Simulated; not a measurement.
# ErN3H9, PBE: a self-consistent calculation at fixed positions

Program: an electronic-structure code (development build), plane waves with its own PAW datasets. The system is an isolated atom, molecule or cluster in a periodic box.

## Input

Lengths are in Å, energies in eV and positions fractional. Keys for the starting density, mixing and convergence are left out.

```yaml
crystal:
  lattice:
    - [13.793227, 0.0, 0.0]
    - [0.0, 13.793227, 0.0]
    - [0.0, 0.0, 13.793227]
  atoms:
    - { symbol: Er, position: [0.5, 0.5, 0.5], spin: 3 }
    - { symbol: "N", position: [0.669355867, 0.5, 0.569574238] }
    - { symbol: H, position: [0.667763979, 0.5, 0.643506441] }
    - { symbol: H, position: [0.707088967, 0.440251863, 0.54778254] }
    - { symbol: H, position: [0.707088967, 0.559748137, 0.54778254] }
    - { symbol: "N", position: [0.415322066, 0.646666483, 0.569574238] }
    - { symbol: H, position: [0.41611801, 0.645287868, 0.643506441] }
    - { symbol: H, position: [0.448198921, 0.709218375, 0.54778254] }
    - { symbol: H, position: [0.344712112, 0.649470237, 0.54778254] }
    - { symbol: "N", position: [0.415322066, 0.353333517, 0.569574238] }
    - { symbol: H, position: [0.41611801, 0.354712132, 0.643506441] }
    - { symbol: H, position: [0.344712112, 0.350529763, 0.54778254] }
    - { symbol: H, position: [0.448198921, 0.290781625, 0.54778254] }
kpoints:
  mp_grid: { grid: [1, 1, 1], shift: [0.0, 0.0, 0.0] }
magnetization:
  spin_polarized: true
scf:
  occupations: { method: gaussian, width: 0.013 }
hamiltonian:
  pseudopotentials: { kind: paw }
  xc: pbe
basis:
  ecutwfc: 420
```

## Result

- Free energy: -13384.1279 eV per cell, -1029.5483 eV per atom (its zero depends on the PAW datasets)
- Energy extrapolated to zero smearing: -13384.1279 eV per cell
- Valence electrons: 46
- k-points at the start of the run: 1
- Spin: collinear
- Total spin moment of the cell: about 2.0 μB

Electrons near each atom are the smooth valence density's integral over a sphere (radii in Å: Er 1.40, N 1.02, H 0.66). The spheres may overlap, only waves up to 11 Å⁻¹ are summed, and the values aren't ionic charges. The spin moments are the program's own, from other spheres that don't overlap.

| Atom | Electrons | Spin moment, μB |
|---|---|---|
| Er 1 | 19.97 | 2.04 |
| N 2 | 5.47 | 0.00 |
| H 3 | 0.95 | 0.00 |
| H 4 | 0.95 | 0.00 |
| H 5 | 0.95 | 0.00 |
| N 6 | 5.47 | 0.00 |
| H 7 | 0.95 | 0.00 |
| H 8 | 0.95 | 0.00 |
| H 9 | 0.95 | 0.00 |
| N 10 | 5.47 | 0.00 |
| H 11 | 0.95 | 0.00 |
| H 12 | 0.95 | 0.00 |
| H 13 | 0.95 | 0.00 |

Long-wave Fourier components of the smooth valence density, as its integral over the cell times exp(-iG·r), in electrons:

| h k l | d, Å | Re | Im |
|---|---|---|---|
| 0 0 1 | 13.793 | -42.0 | 10.0 |
| 0 1 0 | 13.793 | -37.9 | 0.00 |
| 1 0 0 | 13.793 | -37.9 | -1.16 |
| 0 1 1 | 9.753 | 34.9 | -7.00 |
| 0 1 -1 | 9.753 | 34.9 | 7.00 |
| 1 0 1 | 9.753 | 35.4 | -5.99 |
| 1 0 -1 | 9.753 | 34.4 | 8.00 |
| 1 1 0 | 9.753 | 31.3 | -2.07 |
| 1 -1 0 | 9.753 | 31.3 | -2.07 |
| 1 1 1 | 7.963 | -28.4 | 6.35 |
| 1 1 -1 | 7.963 | -30.1 | -2.73 |
| 1 -1 1 | 7.963 | -28.4 | 6.35 |
| 1 -1 -1 | 7.963 | -30.1 | -2.73 |
| 0 0 2 | 6.897 | 32.4 | -16.1 |

This state isn't known to be the ground state.
